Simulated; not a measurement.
# Rb2NaCrF6, r2SCAN: a self-consistent calculation at fixed positions

Program: an electronic-structure code (development build), plane waves with its own PAW datasets. The cell matches entry 1532266 of the Crystallography Open Database, at 1.017 times its volume per atom.

## Input

Lengths are in Å, energies in eV and positions fractional. Keys for the starting density, mixing and convergence are left out.

```yaml
crystal:
  lattice:
    - [0.0, 4.233057, 4.233057]
    - [4.233057, 0.0, 4.233057]
    - [4.233057, 4.233057, 0.0]
  atoms:
    - { symbol: Rb, position: [0.25, 0.25, 0.25] }
    - { symbol: Rb, position: [0.75, 0.75, 0.75] }
    - { symbol: Na, position: [0.5, 0.5, 0.5] }
    - { symbol: Cr, position: [0.0, 0.0, 0.0] }
    - { symbol: F, position: [0.77, 0.23, 0.23] }
    - { symbol: F, position: [0.23, 0.77, 0.23] }
    - { symbol: F, position: [0.23, 0.77, 0.77] }
    - { symbol: F, position: [0.77, 0.23, 0.77] }
    - { symbol: F, position: [0.23, 0.23, 0.77] }
    - { symbol: F, position: [0.77, 0.77, 0.23] }
kpoints:
  mp_grid: { grid: [4, 4, 4], shift: [0.0, 0.0, 0.0] }
magnetization:
  spin_polarized: false
scf:
  occupations: { method: fermi_dirac }
  lower_state_search: "off"
hamiltonian:
  pseudopotentials: { kind: paw }
  xc: r2scan
basis:
  ecutwfc: 500
```

## Result

- Free energy: -16297.1576 eV per cell, -1629.7158 eV per atom (its zero depends on the PAW datasets)
- Energy extrapolated to zero smearing: -16296.9521 eV per cell
- Valence electrons: 83
- k-points at the start of the run: 8
- Spin: not polarised

Electrons near each atom are the smooth valence density's integral over a sphere (radii in Å: Rb 1.40, Na 1.40, Cr 1.40, F 0.96). The spheres may overlap, only waves up to 11 Å⁻¹ are summed, and the values aren't ionic charges.

| Atom | Electrons |
|---|---|
| Rb 1 | 7.46 |
| Rb 2 | 7.46 |
| Na 3 | 8.41 |
| Cr 4 | 14.00 |
| F 5 | 6.74 |
| F 6 | 6.74 |
| F 7 | 6.74 |
| F 8 | 6.74 |
| F 9 | 6.74 |
| F 10 | 6.74 |

Long-wave Fourier components of the smooth valence density, as its integral over the cell times exp(-iG·r), in electrons:

| h k l | d, Å | Re | Im |
|---|---|---|---|
| 0 0 1 | 4.888 | 8.65 | 0.00 |
| 0 1 0 | 4.888 | 8.65 | 0.00 |
| 1 0 0 | 4.888 | 8.65 | 0.00 |
| 1 1 1 | 4.888 | 8.65 | 0.00 |
| 0 1 1 | 4.233 | 19.7 | 0.00 |
| 1 0 1 | 4.233 | 19.7 | 0.00 |
| 1 1 0 | 4.233 | 19.7 | 0.00 |
| 0 1 -1 | 2.993 | 13.8 | 0.00 |
| 1 0 -1 | 2.993 | 13.8 | 0.00 |
| 1 1 2 | 2.993 | 13.8 | 0.00 |
| 1 -1 0 | 2.993 | 13.8 | 0.00 |
| 1 2 1 | 2.993 | 13.8 | 0.00 |
| 2 1 1 | 2.993 | 13.8 | 0.00 |
| 0 1 2 | 2.553 | 0.85 | 0.00 |

This state isn't known to be the ground state.
